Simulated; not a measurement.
# Ti4Mn2, a composed functional: a self-consistent calculation at fixed positions

Program: an electronic-structure code (development build), plane waves with its own PAW datasets. The cell is a known structure type with other elements put in, at an estimated volume. It was generated, and needn't be a real material.

## Input

Lengths are in Å, energies in eV and positions fractional. Keys for the starting density, mixing and convergence are left out.

```yaml
crystal:
  lattice:
    - [4.29637, 0.0, 0.0]
    - [-2.148185, 3.720769, 0.0]
    - [0.0, 0.0, 5.263123]
  atoms:
    - { symbol: Ti, position: [0.3333, 0.6667, 0.75] }
    - { symbol: Ti, position: [0.6666, 0.3333, 0.25] }
    - { symbol: Mn, position: [0.3333, 0.6667, 0.25] }
    - { symbol: Mn, position: [0.6666, 0.3333, 0.75] }
    - { symbol: Ti, position: [0.0, 0.0, 0.0] }
    - { symbol: Ti, position: [0.0, 0.0, 0.5] }
kpoints:
  mp_grid: { grid: [5, 5, 4], shift: [0.0, 0.0, 0.0] }
magnetization:
  spin_polarized: false
scf:
  occupations: { method: fermi_dirac }
  lower_state_search: "off"
hamiltonian:
  pseudopotentials: { kind: paw }
  xc: { exchange: { pbe: 0.25, b88: 0.75 }, correlation: lda }
basis:
  ecutwfc: 420
```

## Result

- Free energy: -17967.2107 eV per cell, -2994.5351 eV per atom (its zero depends on the PAW datasets)
- Energy extrapolated to zero smearing: -17967.0106 eV per cell
- Valence electrons: 78
- k-points at the start of the run: 27
- Spin: not polarised

Electrons near each atom are the smooth valence density's integral over a sphere (radii in Å: Ti 1.40, Mn 1.40). The spheres may overlap, only waves up to 11 Å⁻¹ are summed, and the values aren't ionic charges.

| Atom | Electrons |
|---|---|
| Ti 1 | 11.31 |
| Ti 2 | 11.31 |
| Mn 3 | 14.91 |
| Mn 4 | 14.91 |
| Ti 5 | 11.21 |
| Ti 6 | 11.21 |

Long-wave Fourier components of the smooth valence density, as its integral over the cell times exp(-iG·r), in electrons:

| h k l | d, Å | Re | Im |
|---|---|---|---|
| 0 1 0 | 3.721 | -3.21 | 0.00 |
| 1 0 0 | 3.721 | -3.22 | -0.01 |
| 1 -1 0 | 3.721 | -3.22 | -0.01 |
| 0 1 1 | 3.038 | 5.45 | 0.00 |
| 0 1 -1 | 3.038 | -5.45 | 0.00 |
| 1 0 1 | 3.038 | -5.45 | 0.00 |
| 1 0 -1 | 3.038 | 5.45 | 0.00 |
| 1 -1 1 | 3.038 | 5.45 | 0.00 |
| 1 -1 -1 | 3.038 | -5.45 | 0.00 |
| 0 0 2 | 2.632 | -19.3 | 0.00 |
| 0 1 2 | 2.148 | 23.8 | 0.00 |
| 0 1 -2 | 2.148 | 23.8 | 0.00 |
| 1 0 2 | 2.148 | 23.9 | 0.00 |
| 1 0 -2 | 2.148 | 23.9 | 0.00 |

This state isn't known to be the ground state.
